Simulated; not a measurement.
# Ti2Mn4O8, PBEsol: a self-consistent calculation at fixed positions

Program: an electronic-structure code (development build), plane waves with its own PAW datasets. The cell is a known structure type with other elements put in, at an estimated volume. It was generated, and needn't be a real material.

## Input

Lengths are in Å, energies in eV and positions fractional. Keys for the starting density, mixing and convergence are left out.

```yaml
crystal:
  lattice:
    - [0.0, 4.26998049, 4.26998049]
    - [4.26998049, 0.0, 4.26998049]
    - [4.26998049, 4.26998049, 0.0]
  atoms:
    - { symbol: Ti, position: [0.125, 0.125, 0.125] }
    - { symbol: Ti, position: [0.875, 0.875, 0.875] }
    - { symbol: Mn, position: [0.5, 0.5, 0.5] }
    - { symbol: Mn, position: [0.0, 0.5, 0.5] }
    - { symbol: Mn, position: [0.5, 0.5, 0.0] }
    - { symbol: Mn, position: [0.5, 0.0, 0.5] }
    - { symbol: O, position: [0.2613, 0.2613, 0.2613] }
    - { symbol: O, position: [0.2839, 0.7387, 0.7387] }
    - { symbol: O, position: [0.2613, 0.2613, 0.7161] }
    - { symbol: O, position: [0.7387, 0.2839, 0.7387] }
    - { symbol: O, position: [0.7161, 0.2613, 0.2613] }
    - { symbol: O, position: [0.7387, 0.7387, 0.7387] }
    - { symbol: O, position: [0.2613, 0.7161, 0.2613] }
    - { symbol: O, position: [0.7387, 0.7387, 0.2839] }
kpoints:
  mp_grid: { grid: [4, 4, 4], shift: [0.0, 0.0, 0.0] }
magnetization:
  spin_polarized: false
scf:
  occupations: { method: fermi_dirac, width: 0.0851 }
  lower_state_search: "off"
hamiltonian:
  pseudopotentials: { kind: paw }
  xc: pbesol
basis:
  ecutwfc: 420
```

## Result

- Free energy: -24911.6050 eV per cell, -1779.4004 eV per atom (its zero depends on the PAW datasets)
- Energy extrapolated to zero smearing: -24911.2995 eV per cell
- Valence electrons: 132
- k-points at the start of the run: 8
- Spin: not polarised

Electrons near each atom are the smooth valence density's integral over a sphere (radii in Å: Ti 1.40, Mn 1.40, O 0.95). The spheres may overlap, only waves up to 11 Å⁻¹ are summed, and the values aren't ionic charges.

| Atom | Electrons |
|---|---|
| Ti 1 | 11.17 |
| Ti 2 | 11.17 |
| Mn 3 | 14.95 |
| Mn 4 | 14.95 |
| Mn 5 | 14.95 |
| Mn 6 | 14.95 |
| O 7 | 5.66 |
| O 8 | 5.66 |
| O 9 | 5.66 |
| O 10 | 5.66 |
| O 11 | 5.66 |
| O 12 | 5.66 |
| O 13 | 5.66 |
| O 14 | 5.66 |

Long-wave Fourier components of the smooth valence density, as its integral over the cell times exp(-iG·r), in electrons:

| h k l | d, Å | Re | Im |
|---|---|---|---|
| 0 0 1 | 4.931 | -16.7 | 0.00 |
| 0 1 0 | 4.931 | -16.7 | 0.00 |
| 1 0 0 | 4.931 | -16.7 | 0.00 |
| 1 1 1 | 4.931 | 16.7 | 0.00 |
| 0 1 -1 | 3.019 | 15.2 | 0.00 |
| 1 0 -1 | 3.019 | 15.2 | 0.00 |
| 1 1 2 | 3.019 | -15.2 | 0.00 |
| 1 2 1 | 3.019 | -15.2 | 0.00 |
| 1 -1 0 | 3.019 | 15.2 | 0.00 |
| 2 1 1 | 3.019 | -15.2 | 0.00 |
| 0 1 2 | 2.575 | -26.7 | 0.00 |
| 0 2 1 | 2.575 | -26.7 | 0.00 |
| 1 0 2 | 2.575 | -26.7 | 0.00 |
| 1 1 -1 | 2.575 | 26.7 | 0.00 |

This state isn't known to be the ground state.
